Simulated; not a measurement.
# Tm4Rh3Ir, a composed functional: a self-consistent calculation at fixed positions

Program: an electronic-structure code (development build), plane waves with its own PAW datasets. The cell is a crystal's, with a point defect. It was generated, and needn't be a real material.

## Input

Lengths are in Å, energies in eV and positions fractional. Keys for the starting density, mixing and convergence are left out.

```yaml
crystal:
  lattice:
    - [3.691495, -0.028865, -3.657786]
    - [-0.070107, 7.363624, -0.012377]
    - [3.643167, -0.041242, 3.609457]
  atoms:
    - { symbol: Tm, position: [0.041736, 0.968888, 0.979012] }
    - { symbol: Tm, position: [0.050334, 0.517596, 0.069645] }
    - { symbol: Tm, position: [0.531684, 0.032482, 0.557213] }
    - { symbol: Tm, position: [0.457281, 0.491022, 0.457548] }
    - { symbol: Rh, position: [0.99213, 0.253887, 0.478085] }
    - { symbol: Rh, position: [0.023756, 0.737291, 0.518285] }
    - { symbol: Rh, position: [0.539935, 0.231804, 0.002541] }
    - { symbol: Ir, position: [0.499493, 0.709015, 0.989117] }
kpoints:
  mp_grid: { grid: [4, 3, 4], shift: [0.5, 0.5, 0.5] }
magnetization:
  spin_polarized: false
scf:
  occupations: { method: fermi_dirac }
  lower_state_search: standard
hamiltonian:
  pseudopotentials: { kind: paw }
  xc: { exchange: r2scan, correlation: pbe }
basis:
  ecutwfc: 500
```

## Result

- Free energy: -82870.3675 eV per cell, -10358.7959 eV per atom (its zero depends on the PAW datasets)
- Energy extrapolated to zero smearing: -82869.6875 eV per cell
- Valence electrons: 160
- k-points at the start of the run: 24
- Spin: not polarised

Electrons near each atom are the smooth valence density's integral over a sphere (radii in Å: Tm 1.40, Rh 1.40, Ir 1.40). The spheres may overlap, only waves up to 11 Å⁻¹ are summed, and the values aren't ionic charges.

| Atom | Electrons |
|---|---|
| Tm 1 | 20.73 |
| Tm 2 | 20.88 |
| Tm 3 | 20.77 |
| Tm 4 | 20.83 |
| Rh 5 | 16.04 |
| Rh 6 | 16.03 |
| Rh 7 | 16.05 |
| Ir 8 | 15.80 |

Long-wave Fourier components of the smooth valence density, as its integral over the cell times exp(-iG·r), in electrons:

| h k l | d, Å | Re | Im |
|---|---|---|---|
| 0 1 0 | 7.363 | -4.52 | 0.34 |
| 1 0 0 | 5.196 | 0.02 | -10.5 |
| 0 0 1 | 5.128 | -0.18 | -3.64 |
| 1 -1 0 | 4.268 | -7.58 | -0.22 |
| 0 1 -1 | 4.239 | 4.82 | -12.0 |
| 1 1 0 | 4.224 | 8.61 | 20.3 |
| 0 1 1 | 4.177 | -1.15 | 30.0 |
| 0 2 0 | 3.681 | 19.3 | -12.3 |
| 1 0 1 | 3.667 | 11.5 | -11.2 |
| 1 0 -1 | 3.633 | 19.1 | 3.41 |
| 1 -1 1 | 3.307 | 7.39 | -9.21 |
| 1 1 -1 | 3.263 | 4.99 | -4.36 |
| 1 1 1 | 3.257 | 5.26 | -5.75 |
| 1 -1 -1 | 3.254 | -3.43 | -6.75 |

This state isn't known to be the ground state.
